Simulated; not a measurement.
# Ca2Hg4As4, a composed functional: a self-consistent calculation at fixed positions

Program: an electronic-structure code (development build), plane waves with its own PAW datasets. The cell is a known structure type with other elements put in, at an estimated volume. It was generated, and needn't be a real material.

## Input

Lengths are in Å, energies in eV and positions fractional. Keys for the starting density, mixing and convergence are left out.

```yaml
crystal:
  lattice:
    - [2.034969, 3.524665, 0.0]
    - [-2.034969, 3.524665, 0.0]
    - [0.0, 0.0, 17.615484]
  atoms:
    - { symbol: Ca, position: [0.0, 0.0, 0.5] }
    - { symbol: Ca, position: [0.0, 0.0, 0.0] }
    - { symbol: Hg, position: [0.6667, 0.6666, 0.32934] }
    - { symbol: Hg, position: [0.3334, 0.3333, 0.82934] }
    - { symbol: Hg, position: [0.6667, 0.6666, 0.17066] }
    - { symbol: Hg, position: [0.3333, 0.3333, 0.67066] }
    - { symbol: As, position: [0.3333, 0.3334, 0.39679] }
    - { symbol: As, position: [0.6666, 0.6667, 0.89679] }
    - { symbol: As, position: [0.3333, 0.3334, 0.10321] }
    - { symbol: As, position: [0.6667, 0.6667, 0.60321] }
kpoints:
  mp_grid: { grid: [3, 3, 1], shift: [0, 0, 0] }
magnetization:
  spin_polarized: false
scf:
  occupations: { method: fermi_dirac, width: 0.017 }
hamiltonian:
  pseudopotentials: { kind: paw }
  xc: { preset: r2scan0, exx: 0.147 }
basis:
  ecutwfc: 500
```

## Result

The hybrid ran on the mesh above. Its free energy and density were then corrected to a 5×5×1 mesh, by adding the change that an r2SCAN run showed between the two meshes.

- Free energy: -78406.5204 eV per cell, -7840.6520 eV per atom (its zero depends on the PAW datasets)
- Valence electrons: 160
- k-points at the start of the run: 4
- Spin: not polarised

Electrons near each atom are the smooth valence density's integral over a sphere (radii in Å: Ca 1.40, Hg 1.40, As 1.40). The spheres may overlap, only waves up to 11 Å⁻¹ are summed, and the values aren't ionic charges.

| Atom | Electrons |
|---|---|
| Ca 1 | 8.44 |
| Ca 2 | 8.44 |
| Hg 3 | 18.64 |
| Hg 4 | 18.64 |
| Hg 5 | 18.64 |
| Hg 6 | 18.64 |
| As 7 | 14.16 |
| As 8 | 14.16 |
| As 9 | 14.16 |
| As 10 | 14.16 |

Long-wave Fourier components of the smooth valence density, as its integral over the cell times exp(-iG·r), in electrons:

| h k l | d, Å | Re | Im |
|---|---|---|---|
| 0 0 2 | 8.808 | -7.30 | 0.00 |
| 0 0 4 | 4.404 | -53.3 | 0.00 |
| 0 1 0 | 3.525 | -37.7 | 0.00 |
| 1 0 0 | 3.525 | -37.7 | 0.00 |
| 1 1 0 | 3.525 | -37.7 | 0.00 |
| 0 1 1 | 3.456 | 19.2 | 0.02 |
| 0 1 -1 | 3.456 | -19.2 | -0.02 |
| 1 0 1 | 3.456 | 19.2 | -0.01 |
| 1 0 -1 | 3.456 | -19.2 | 0.01 |
| 1 1 1 | 3.456 | -19.2 | -0.01 |
| 1 1 -1 | 3.456 | 19.2 | 0.01 |
| 0 1 2 | 3.272 | 20.6 | 0.01 |
| 0 1 -2 | 3.272 | 20.6 | 0.01 |
| 1 0 2 | 3.272 | 20.7 | -0.01 |

This state isn't known to be the ground state.
